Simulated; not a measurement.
# LaSr3O12N2H6, a composed functional: a self-consistent calculation at fixed positions

Program: an electronic-structure code (development build), plane waves with its own PAW datasets. The cell is a crystal's, with a point defect. It was generated, and needn't be a real material.

## Input

Lengths are in Å, energies in eV and positions fractional. Keys for the starting density, mixing and convergence are left out.

```yaml
crystal:
  lattice:
    - [3.255657, 5.617665, -0.000137]
    - [-3.268289, 5.624873, 3.505827]
    - [0.005658, -0.003437, 7.022428]
  atoms:
    - { symbol: La, position: [0.669515, 0.669353, 0.163314] }
    - { symbol: Sr, position: [0.664208, 0.671278, 0.664091] }
    - { symbol: Sr, position: [0.343486, 0.316614, 0.340668] }
    - { symbol: Sr, position: [0.3329, 0.316954, 0.850262] }
    - { symbol: O, position: [0.993509, 0.188642, 0.401477] }
    - { symbol: O, position: [0.003589, 0.188543, 0.901402] }
    - { symbol: O, position: [0.189843, 0.795569, 0.102701] }
    - { symbol: O, position: [0.198763, 0.799022, 0.598724] }
    - { symbol: O, position: [0.803998, 0.007731, 0.996317] }
    - { symbol: O, position: [0.817199, 0.99101, 0.503171] }
    - { symbol: "N", position: [0.999929, 0.012686, 0.998892] }
    - { symbol: "N", position: [0.984818, 0.008497, 0.498029] }
    - { symbol: O, position: [0.455755, 0.992273, 0.255136] }
    - { symbol: O, position: [0.457129, 0.999241, 0.754077] }
    - { symbol: O, position: [0.996402, 0.539599, 0.481475] }
    - { symbol: O, position: [0.992026, 0.552784, 0.968949] }
    - { symbol: O, position: [0.556745, 0.4567, 0.01515] }
    - { symbol: O, position: [0.54618, 0.448868, 0.524368] }
    - { symbol: H, position: [0.303957, 0.004373, 0.237964] }
    - { symbol: H, position: [0.314148, 0.996306, 0.748363] }
    - { symbol: H, position: [0.001747, 0.69288, 0.403481] }
    - { symbol: H, position: [0.002262, 0.680859, 0.911502] }
    - { symbol: H, position: [0.692862, 0.307639, 0.090164] }
    - { symbol: H, position: [0.690085, 0.306565, 0.596739] }
kpoints:
  mp_grid: { grid: [3, 3, 3], shift: [0.0, 0.5, 0.0] }
magnetization:
  spin_polarized: false
scf:
  occupations: { method: fermi_dirac }
  lower_state_search: "off"
hamiltonian:
  pseudopotentials: { kind: paw }
  xc:
    exchange: { pbe: { weight: 1.0, kappa: 0.834, mu: 0.2339 } }
    correlation: lyp
total_charge: 1
basis:
  ecutwfc: 420
```

## Result

- Free energy: -24631.1288 eV per cell, -1026.2970 eV per atom (its zero depends on the PAW datasets)
- Energy extrapolated to zero smearing: -24631.1288 eV per cell
- Valence electrons: 128
- k-points at the start of the run: 14
- Spin: not polarised

Electrons near each atom are the smooth valence density's integral over a sphere (radii in Å: La 1.40, Sr 1.40, O 0.95, N 1.02, H 0.66). The spheres may overlap, only waves up to 11 Å⁻¹ are summed, and the values aren't ionic charges.

| Atom | Electrons |
|---|---|
| La 1 | 8.08 |
| Sr 2 | 8.10 |
| Sr 3 | 8.05 |
| Sr 4 | 8.07 |
| O 5 | 6.10 |
| O 6 | 6.19 |
| O 7 | 5.82 |
| O 8 | 5.76 |
| O 9 | 5.93 |
| O 10 | 6.23 |
| N 11 | 6.72 |
| N 12 | 6.98 |
| O 13 | 5.88 |
| O 14 | 5.89 |
| O 15 | 5.80 |
| O 16 | 5.95 |
| O 17 | 5.88 |
| O 18 | 5.87 |
| H 19 | 1.11 |
| H 20 | 1.14 |
| H 21 | 0.95 |
| H 22 | 1.36 |
| H 23 | 1.16 |
| H 24 | 1.16 |

Long-wave Fourier components of the smooth valence density, as its integral over the cell times exp(-iG·r), in electrons:

| h k l | d, Å | Re | Im |
|---|---|---|---|
| 0 0 1 | 5.970 | 0.42 | 0.50 |
| 0 1 1 | 5.960 | -0.20 | -0.59 |
| 0 1 0 | 5.652 | 2.89 | -0.21 |
| 1 0 0 | 5.638 | 1.42 | 1.60 |
| 1 1 0 | 5.622 | 0.88 | -0.79 |
| 1 0 -1 | 4.768 | 0.17 | -0.23 |
| 1 1 1 | 4.767 | -0.47 | -0.90 |
| 1 0 1 | 3.651 | -0.35 | -0.31 |
| 1 -1 -1 | 3.646 | 0.15 | -0.91 |
| 1 1 -1 | 3.642 | -0.77 | 0.40 |
| 1 2 1 | 3.637 | -0.97 | 0.18 |
| 0 1 2 | 3.511 | 23.7 | -0.56 |
| 0 1 -1 | 3.323 | 0.24 | -0.02 |
| 0 2 1 | 3.317 | 0.79 | -1.41 |

This state isn't known to be the ground state.
